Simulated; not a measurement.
# Br2Li2O4H7, LDA: a self-consistent calculation at fixed positions

Program: an electronic-structure code (development build), plane waves with its own PAW datasets. The cell is a crystal's, with a point defect. It was generated, and needn't be a real material.

## Input

Lengths are in Å, energies in eV and positions fractional. Keys for the starting density, mixing and convergence are left out.

```yaml
crystal:
  lattice:
    - [5.498272, 0.004455, -0.003837]
    - [2.74981, 6.00995, 0.007193]
    - [0.917955, 2.810644, 5.947662]
  atoms:
    - { symbol: Br, position: [0.261113, 0.097421, 0.243089] }
    - { symbol: Br, position: [0.747291, 0.877957, 0.776503] }
    - { symbol: Li, position: [0.31195, 0.380538, 0.485418] }
    - { symbol: Li, position: [0.709425, 0.633023, 0.516183] }
    - { symbol: O, position: [0.994515, 0.69721, 0.289867] }
    - { symbol: O, position: [0.016929, 0.282695, 0.699213] }
    - { symbol: O, position: [0.630371, 0.461851, 0.281665] }
    - { symbol: O, position: [0.400664, 0.5031, 0.727382] }
    - { symbol: H, position: [0.994643, 0.848999, 0.306135] }
    - { symbol: H, position: [0.021792, 0.129139, 0.681038] }
    - { symbol: H, position: [0.832071, 0.378317, 0.299118] }
    - { symbol: H, position: [0.184597, 0.635831, 0.694503] }
    - { symbol: H, position: [0.604038, 0.621965, 0.12132] }
    - { symbol: H, position: [0.429662, 0.385016, 0.845749] }
    - { symbol: H, position: [0.043072, 0.21819, 0.865478] }
kpoints:
  mp_grid: { grid: [4, 4, 3], shift: [0.5, 0.5, 0.5] }
magnetization:
  spin_polarized: false
scf:
  occupations: { method: fermi_dirac }
  lower_state_search: "off"
hamiltonian:
  pseudopotentials: { kind: paw }
  xc: lda
total_charge: -2
basis:
  ecutwfc: 420
```

## Result

- Free energy: -8120.8784 eV per cell, -541.3919 eV per atom (its zero depends on the PAW datasets)
- Energy extrapolated to zero smearing: -8120.8500 eV per cell
- Valence electrons: 53
- k-points at the start of the run: 24
- Spin: not polarised

Electrons near each atom are the smooth valence density's integral over a sphere (radii in Å: Br 1.40, Li 1.40, O 0.95, H 0.66). The spheres may overlap, only waves up to 11 Å⁻¹ are summed, and the values aren't ionic charges.

| Atom | Electrons |
|---|---|
| Br 1 | 6.13 |
| Br 2 | 6.11 |
| Li 3 | 2.95 |
| Li 4 | 2.89 |
| O 5 | 5.72 |
| O 6 | 5.91 |
| O 7 | 5.87 |
| O 8 | 6.06 |
| H 9 | 0.87 |
| H 10 | 0.83 |
| H 11 | 0.95 |
| H 12 | 0.72 |
| H 13 | 0.78 |
| H 14 | 1.61 |
| H 15 | 0.97 |

Long-wave Fourier components of the smooth valence density, as its integral over the cell times exp(-iG·r), in electrons:

| h k l | d, Å | Re | Im |
|---|---|---|---|
| 0 0 1 | 5.944 | -8.40 | 0.40 |
| 0 1 0 | 5.428 | -10.0 | -0.98 |
| 0 1 1 | 5.294 | 9.42 | 0.63 |
| 1 0 0 | 4.990 | 2.52 | 0.33 |
| 1 1 0 | 4.739 | -1.74 | -0.68 |
| 1 1 1 | 4.466 | -2.80 | 0.28 |
| 1 0 -1 | 3.935 | -1.59 | 0.79 |
| 1 0 1 | 3.718 | -0.61 | -0.22 |
| 0 1 -1 | 3.356 | 1.02 | 0.34 |
| 0 1 2 | 3.261 | -0.33 | 0.62 |
| 1 1 -1 | 3.236 | 2.18 | -0.15 |
| 1 2 1 | 3.231 | -0.34 | 0.36 |
| 1 -1 -1 | 3.138 | 18.8 | -2.48 |
| 1 -1 0 | 3.106 | 12.2 | -1.38 |

This state isn't known to be the ground state.
